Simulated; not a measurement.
# I2ZnCu, r2SCAN with spin-orbit coupling: a self-consistent calculation at fixed positions

Program: an electronic-structure code (development build), plane waves with its own PAW datasets. The cell is a known structure type with other elements put in, at an estimated volume. It was generated, and needn't be a real material.

## Input

Lengths are in Å, energies in eV and positions fractional. Keys for the starting density, mixing and convergence are left out.

```yaml
crystal:
  lattice:
    - [3.475687, 0.0, 0.0]
    - [0.0, 3.475687, 0.0]
    - [0.0, 0.0, 8.677233]
  atoms:
    - { symbol: I, position: [0.5, 0.5, 0.23] }
    - { symbol: I, position: [0.5, 0.5, 0.77] }
    - { symbol: Zn, position: [0.0, 0.0, 0.0] }
    - { symbol: Cu, position: [0.0, 0.0, 0.5], spin: 1, spin_axis: [0.0, 0.0, 1.0] }
kpoints:
  mp_grid: { grid: [5, 5, 2], shift: [0.0, 0.0, 0.0] }
magnetization:
  noncollinear: true
  spin_orbit: true
scf:
  occupations: { method: fermi_dirac, width: 0.1349 }
hamiltonian:
  pseudopotentials: { kind: paw_fr }
  xc: r2scan
basis:
  ecutwfc: 500
```

## Result

- Free energy: -24982.6364 eV per cell, -6245.6591 eV per atom (its zero depends on the PAW datasets)
- Energy extrapolated to zero smearing: -24982.5746 eV per cell
- Valence electrons: 65
- k-points at the start of the run: 12
- Spin: spinor wavefunctions, with every site's spin moment under 0.01 μB

Electrons near each atom are the smooth valence density's integral over a sphere (radii in Å: I 1.40, Zn 1.40, Cu 1.40). The spheres may overlap, only waves up to 11 Å⁻¹ are summed, and the values aren't ionic charges.

| Atom | Electrons |
|---|---|
| I 1 | 15.08 |
| I 2 | 15.08 |
| Zn 3 | 10.91 |
| Cu 4 | 17.91 |

Long-wave Fourier components of the smooth valence density, as its integral over the cell times exp(-iG·r), in electrons:

| h k l | d, Å | Re | Im |
|---|---|---|---|
| 0 0 1 | 8.677 | -2.95 | 0.00 |
| 0 0 2 | 4.339 | 1.20 | 0.00 |
| 0 1 0 | 3.476 | 1.79 | 0.00 |
| 1 0 0 | 3.476 | 1.79 | 0.00 |
| 0 1 1 | 3.227 | -8.97 | 0.00 |
| 0 1 -1 | 3.227 | -8.97 | 0.00 |
| 1 0 1 | 3.227 | -8.97 | 0.00 |
| 1 0 -1 | 3.227 | -8.97 | 0.00 |
| 0 0 3 | 2.892 | -13.3 | 0.00 |
| 0 1 2 | 2.713 | 39.7 | 0.00 |
| 0 1 -2 | 2.713 | 39.7 | 0.00 |
| 1 0 2 | 2.713 | 39.7 | 0.00 |
| 1 0 -2 | 2.713 | 39.7 | 0.00 |
| 1 1 0 | 2.458 | 37.3 | 0.00 |

This state isn't known to be the ground state.
